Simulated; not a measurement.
# Au2Y2Cd2, PBE: a self-consistent calculation at fixed positions

Program: an electronic-structure code (development build), plane waves with its own PAW datasets. The cell is a known structure type with other elements put in, at an estimated volume. It was generated, and needn't be a real material.

## Input

Lengths are in Å, energies in eV and positions fractional. Keys for the starting density, mixing and convergence are left out.

```yaml
crystal:
  lattice:
    - [2.239005, 3.878068, 0.0]
    - [-2.239005, 3.878068, 0.0]
    - [0.0, 0.0, 7.572563]
  atoms:
    - { symbol: Au, position: [0.3333, 0.3334, 0.25] }
    - { symbol: Au, position: [0.6666, 0.6667, 0.75] }
    - { symbol: "Y", position: [0.0, 0.0, 0.0] }
    - { symbol: "Y", position: [0.0, 0.0, 0.5] }
    - { symbol: Cd, position: [0.3333, 0.3334, 0.75] }
    - { symbol: Cd, position: [0.6666, 0.6667, 0.25] }
kpoints:
  mp_grid: { grid: [5, 5, 3], shift: [0.0, 0.0, 0.5] }
magnetization:
  spin_polarized: false
scf:
  occupations: { method: fermi_dirac, width: 0.0143 }
  lower_state_search: "off"
hamiltonian:
  pseudopotentials: { kind: paw }
  xc: pbe
basis:
  ecutwfc: 420
```

## Result

- Free energy: -50507.6898 eV per cell, -8417.9483 eV per atom (its zero depends on the PAW datasets)
- Energy extrapolated to zero smearing: -50507.6883 eV per cell
- Valence electrons: 100
- k-points at the start of the run: 18
- Spin: not polarised

Electrons near each atom are the smooth valence density's integral over a sphere (radii in Å: Au 1.40, Y 1.40, Cd 1.40). The spheres may overlap, only waves up to 11 Å⁻¹ are summed, and the values aren't ionic charges.

| Atom | Electrons |
|---|---|
| Au 1 | 18.04 |
| Au 2 | 18.04 |
| Y 3 | 8.79 |
| Y 4 | 8.79 |
| Cd 5 | 19.11 |
| Cd 6 | 19.11 |

Long-wave Fourier components of the smooth valence density, as its integral over the cell times exp(-iG·r), in electrons:

| h k l | d, Å | Re | Im |
|---|---|---|---|
| 1 0 0 | 3.878 | -16.2 | -0.01 |
| 0 1 0 | 3.878 | -16.2 | 0.01 |
| 1 1 0 | 3.878 | -16.2 | 0.00 |
| 0 0 2 | 3.786 | -45.5 | 0.00 |
| 1 0 1 | 3.452 | 2.73 | 0.00 |
| 1 0 -1 | 3.452 | -2.73 | 0.00 |
| 0 1 1 | 3.452 | 2.73 | 0.00 |
| 0 1 -1 | 3.452 | -2.73 | 0.00 |
| 1 1 1 | 3.452 | -2.73 | 0.00 |
| 1 1 -1 | 3.452 | 2.73 | 0.00 |
| 0 1 2 | 2.709 | 32.2 | -0.01 |
| 0 1 -2 | 2.709 | 32.2 | -0.01 |
| 1 0 2 | 2.709 | 32.2 | 0.01 |
| 1 0 -2 | 2.709 | 32.2 | 0.01 |

This state isn't known to be the ground state.
